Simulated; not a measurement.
# V2O2Cl2, PBE: a self-consistent calculation at fixed positions

Program: an electronic-structure code (development build), plane waves with its own PAW datasets. The cell is a slab in vacuum. It was generated, and needn't be a real material.

## Input

Lengths are in Å, energies in eV and positions fractional. Keys for the starting density, mixing and convergence are left out.

```yaml
crystal:
  lattice:
    - [7.745542, 0.0, 0.0]
    - [-0.060316, -3.524883, 0.0]
    - [0.0, 0.0, 16.472805]
  atoms:
    - { symbol: V, position: [0.078257, 0.514605, 0.051768] }
    - { symbol: V, position: [0.942926, 0.007855, 0.163556] }
    - { symbol: O, position: [0.946222, 0.008672, 0.055554] }
    - { symbol: O, position: [0.065289, 0.492829, 0.161906] }
    - { symbol: Cl, position: [0.317213, 0.992024, 0.053258] }
    - { symbol: Cl, position: [0.71455, 0.473864, 0.16819] }
kpoints:
  mp_grid: { grid: [3, 5, 1], shift: [0.0, 0.0, 0.0] }
magnetization:
  spin_polarized: false
scf:
  occupations: { method: fermi_dirac }
  lower_state_search: "off"
hamiltonian:
  pseudopotentials: { kind: paw }
  xc: pbe
basis:
  ecutwfc: 420
```

## Result

- Free energy: -9121.4818 eV per cell, -1520.2470 eV per atom (its zero depends on the PAW datasets)
- Energy extrapolated to zero smearing: -9121.3275 eV per cell
- Valence electrons: 52
- k-points at the start of the run: 8
- Spin: not polarised

Electrons near each atom are the smooth valence density's integral over a sphere (radii in Å: V 1.40, O 0.95, Cl 1.28). The spheres may overlap, only waves up to 11 Å⁻¹ are summed, and the values aren't ionic charges.

| Atom | Electrons |
|---|---|
| V 1 | 12.55 |
| V 2 | 12.79 |
| O 3 | 5.71 |
| O 4 | 5.71 |
| Cl 5 | 6.18 |
| Cl 6 | 6.21 |

Long-wave Fourier components of the smooth valence density, as its integral over the cell times exp(-iG·r), in electrons:

| h k l | d, Å | Re | Im |
|---|---|---|---|
| 0 0 1 | 16.473 | 37.2 | -30.3 |
| 0 0 2 | 8.236 | 7.55 | -36.4 |
| 1 0 0 | 7.744 | 28.1 | -1.42 |
| 1 0 1 | 7.008 | 23.8 | -21.7 |
| 1 0 -1 | 7.008 | 16.2 | 12.0 |
| 1 0 2 | 5.642 | 4.49 | -31.1 |
| 1 0 -2 | 5.642 | 2.50 | 10.0 |
| 0 0 3 | 5.491 | -10.3 | -19.9 |
| 1 0 3 | 4.479 | -13.5 | -22.1 |
| 1 0 -3 | 4.479 | -0.38 | 0.47 |
| 0 0 4 | 4.118 | -6.41 | -2.82 |
| 2 0 0 | 3.872 | 12.5 | -0.71 |
| 2 0 1 | 3.769 | 9.29 | -8.29 |
| 2 0 -1 | 3.769 | 9.09 | 6.48 |

This state isn't known to be the ground state.
